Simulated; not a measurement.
# Nd4C6Li4, r2SCAN: a self-consistent calculation at fixed positions

Program: an electronic-structure code (development build), plane waves with its own PAW datasets. The cell is a known structure type with other elements put in, at an estimated volume. It was generated, and needn't be a real material.

## Input

Lengths are in Å, energies in eV and positions fractional. Keys for the starting density, mixing and convergence are left out.

```yaml
crystal:
  lattice:
    - [4.044003, 0.0, 0.0]
    - [2.022001, -8.531161, 0.0]
    - [0.0, 0.0, -6.301207]
  atoms:
    - { symbol: Nd, position: [0.44815, 0.1037, 0.75] }
    - { symbol: Nd, position: [0.55185, 0.8963, 0.25] }
    - { symbol: Nd, position: [0.65822, 0.68356, 0.75] }
    - { symbol: Nd, position: [0.34178, 0.31644, 0.25] }
    - { symbol: C, position: [0.06152, 0.87696, 0.93213] }
    - { symbol: C, position: [0.93848, 0.12304, 0.43213] }
    - { symbol: C, position: [0.93848, 0.12304, 0.06787] }
    - { symbol: C, position: [0.06152, 0.87696, 0.56787] }
    - { symbol: C, position: [0.28004, 0.43992, 0.75] }
    - { symbol: C, position: [0.71996, 0.56008, 0.25] }
    - { symbol: Li, position: [0.1904, 0.6192, 0.4395] }
    - { symbol: Li, position: [0.8096, 0.3808, 0.9395] }
    - { symbol: Li, position: [0.8096, 0.3808, 0.5605] }
    - { symbol: Li, position: [0.1904, 0.6192, 0.0605] }
kpoints:
  mp_grid: { grid: [5, 2, 3], shift: [0.0, 0.5, 0.0] }
magnetization:
  spin_polarized: false
scf:
  occupations: { method: fermi_dirac, width: 0.0234 }
  lower_state_search: standard
hamiltonian:
  pseudopotentials: { kind: paw }
  xc: r2scan
basis:
  ecutwfc: 500
```

## Result

- Free energy: -31693.0054 eV per cell, -2263.7861 eV per atom (its zero depends on the PAW datasets)
- Energy extrapolated to zero smearing: -31692.9512 eV per cell
- Valence electrons: 92
- k-points at the start of the run: 10
- Spin: not polarised

Electrons near each atom are the smooth valence density's integral over a sphere (radii in Å: Nd 1.40, C 1.06, Li 1.40). The spheres may overlap, only waves up to 11 Å⁻¹ are summed, and the values aren't ionic charges.

| Atom | Electrons |
|---|---|
| Nd 1 | 11.43 |
| Nd 2 | 11.43 |
| Nd 3 | 11.49 |
| Nd 4 | 11.49 |
| C 5 | 3.31 |
| C 6 | 3.31 |
| C 7 | 3.31 |
| C 8 | 3.31 |
| C 9 | 3.39 |
| C 10 | 3.39 |
| Li 11 | 2.99 |
| Li 12 | 2.99 |
| Li 13 | 2.99 |
| Li 14 | 2.99 |

Long-wave Fourier components of the smooth valence density, as its integral over the cell times exp(-iG·r), in electrons:

| h k l | d, Å | Re | Im |
|---|---|---|---|
| 0 1 0 | 8.531 | 5.30 | 0.00 |
| 0 1 1 | 5.069 | -5.23 | 0.00 |
| 0 1 -1 | 5.069 | 5.23 | 0.00 |
| 0 2 0 | 4.266 | -1.88 | 0.00 |
| 1 0 0 | 3.935 | -13.0 | 0.00 |
| 1 1 0 | 3.935 | -13.0 | 0.00 |
| 0 2 1 | 3.532 | 15.1 | 0.00 |
| 0 2 -1 | 3.532 | -15.1 | 0.00 |
| 1 0 1 | 3.338 | -3.41 | 0.00 |
| 1 0 -1 | 3.338 | 3.41 | 0.00 |
| 1 1 1 | 3.338 | 3.41 | 0.00 |
| 1 1 -1 | 3.338 | -3.41 | 0.00 |
| 1 2 0 | 3.296 | 5.92 | 0.00 |
| 1 -1 0 | 3.296 | 5.92 | 0.00 |

This state isn't known to be the ground state.
